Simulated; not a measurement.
# AgCl, PBE: a self-consistent calculation at fixed positions

Program: an electronic-structure code (development build), plane waves with its own PAW datasets. The cell is a known structure type with other elements put in, at an estimated volume. It was generated, and needn't be a real material.

## Input

Lengths are in Å, energies in eV and positions fractional. Keys for the starting density, mixing and convergence are left out.

```yaml
crystal:
  lattice:
    - [0.0, 2.778436, 2.778436]
    - [2.778436, 0.0, 2.778436]
    - [2.778436, 2.778436, 0.0]
  atoms:
    - { symbol: Ag, position: [0.0, 0.0, 0.0] }
    - { symbol: Cl, position: [0.5, 0.5, 0.5] }
kpoints:
  mp_grid: { grid: [6, 6, 6], shift: [0.0, 0.0, 0.0] }
magnetization:
  spin_polarized: false
scf:
  occupations: { method: methfessel_paxton, width: 0.0374 }
  lower_state_search: "off"
hamiltonian:
  pseudopotentials: { kind: paw }
  xc: pbe
basis:
  ecutwfc: 420
```

## Result

- Free energy: -8670.8930 eV per cell, -4335.4465 eV per atom (its zero depends on the PAW datasets)
- Energy extrapolated to zero smearing: -8670.8930 eV per cell
- Valence electrons: 26
- k-points at the start of the run: 16
- Spin: not polarised

Electrons near each atom are the smooth valence density's integral over a sphere (radii in Å: Ag 1.40, Cl 1.28). The spheres may overlap, only waves up to 11 Å⁻¹ are summed, and the values aren't ionic charges.

| Atom | Electrons |
|---|---|
| Ag 1 | 17.85 |
| Cl 2 | 6.20 |

Long-wave Fourier components of the smooth valence density, as its integral over the cell times exp(-iG·r), in electrons:

| h k l | d, Å | Re | Im |
|---|---|---|---|
| 0 0 1 | 3.208 | 9.42 | 0.00 |
| 0 1 0 | 3.208 | 9.42 | 0.00 |
| 1 0 0 | 3.208 | 9.42 | 0.00 |
| 1 1 1 | 3.208 | 9.42 | 0.00 |
| 0 1 1 | 2.778 | 15.1 | 0.00 |
| 1 0 1 | 2.778 | 15.1 | 0.00 |
| 1 1 0 | 2.778 | 15.1 | 0.00 |
| 0 1 -1 | 1.965 | 9.55 | 0.00 |
| 1 0 -1 | 1.965 | 9.55 | 0.00 |
| 1 1 2 | 1.965 | 9.55 | 0.00 |
| 1 2 1 | 1.965 | 9.55 | 0.00 |
| 1 -1 0 | 1.965 | 9.55 | 0.00 |
| 2 1 1 | 1.965 | 9.55 | 0.00 |
| 0 1 2 | 1.675 | 5.80 | 0.00 |

This state isn't known to be the ground state.
